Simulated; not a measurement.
# Cs2N2O5, BLYP: a self-consistent calculation at fixed positions

Program: an electronic-structure code (development build), plane waves with its own PAW datasets. The cell is a crystal's, with a point defect. It was generated, and needn't be a real material.

## Input

Lengths are in Å, energies in eV and positions fractional. Keys for the starting density, mixing and convergence are left out.

```yaml
crystal:
  lattice:
    - [5.722469, -0.037903, -0.020433]
    - [-0.033397, 5.074987, 0.003318]
    - [-0.017426, 0.003212, 4.918425]
  atoms:
    - { symbol: Cs, position: [0.994804, 0.495455, 0.587906] }
    - { symbol: Cs, position: [0.498461, 0.998244, 0.4068] }
    - { symbol: "N", position: [0.0027, 0.000622, 0.001069] }
    - { symbol: "N", position: [0.501477, 0.499944, 0.005698] }
    - { symbol: O, position: [0.181738, 0.002488, 0.878049] }
    - { symbol: O, position: [0.818636, 0.995094, 0.876001] }
    - { symbol: O, position: [0.681088, 0.499339, 0.127379] }
    - { symbol: O, position: [0.319138, 0.501403, 0.118679] }
    - { symbol: O, position: [0.998203, 0.998786, 0.23901] }
kpoints:
  mp_grid: { grid: [3, 4, 4], shift: [0.0, 0.5, 0.5] }
magnetization:
  spin_polarized: false
scf:
  occupations: { method: fermi_dirac }
  lower_state_search: "off"
hamiltonian:
  pseudopotentials: { kind: paw }
  xc: blyp
total_charge: 2
basis:
  ecutwfc: 420
```

## Result

- Free energy: -15000.1762 eV per cell, -1666.6862 eV per atom (its zero depends on the PAW datasets)
- Energy extrapolated to zero smearing: -15000.0518 eV per cell
- Valence electrons: 56
- k-points at the start of the run: 24
- Spin: not polarised

Electrons near each atom are the smooth valence density's integral over a sphere (radii in Å: Cs 1.40, N 1.02, O 0.95). The spheres may overlap, only waves up to 11 Å⁻¹ are summed, and the values aren't ionic charges.

| Atom | Electrons |
|---|---|
| Cs 1 | 6.64 |
| Cs 2 | 6.64 |
| N 3 | 7.41 |
| N 4 | 6.35 |
| O 5 | 6.03 |
| O 6 | 5.97 |
| O 7 | 5.97 |
| O 8 | 5.97 |
| O 9 | 6.09 |

Long-wave Fourier components of the smooth valence density, as its integral over the cell times exp(-iG·r), in electrons:

| h k l | d, Å | Re | Im |
|---|---|---|---|
| 1 0 0 | 5.722 | 5.50 | 0.18 |
| 0 1 0 | 5.075 | 5.47 | 0.03 |
| 0 0 1 | 4.918 | 13.7 | -5.52 |
| 1 -1 0 | 3.822 | 11.3 | -0.11 |
| 1 1 0 | 3.772 | 11.1 | -0.36 |
| 1 0 -1 | 3.743 | 0.03 | -5.83 |
| 1 0 1 | 3.717 | 0.22 | 5.16 |
| 0 1 1 | 3.534 | 0.42 | 4.35 |
| 0 1 -1 | 3.530 | 0.25 | -4.13 |
| 1 -1 -1 | 3.026 | 16.7 | 4.23 |
| 1 -1 1 | 3.010 | 16.4 | -4.15 |
| 1 1 -1 | 2.999 | 16.3 | 4.75 |
| 1 1 1 | 2.988 | 16.1 | -4.25 |
| 2 0 0 | 2.861 | 4.16 | 0.19 |

This state isn't known to be the ground state.
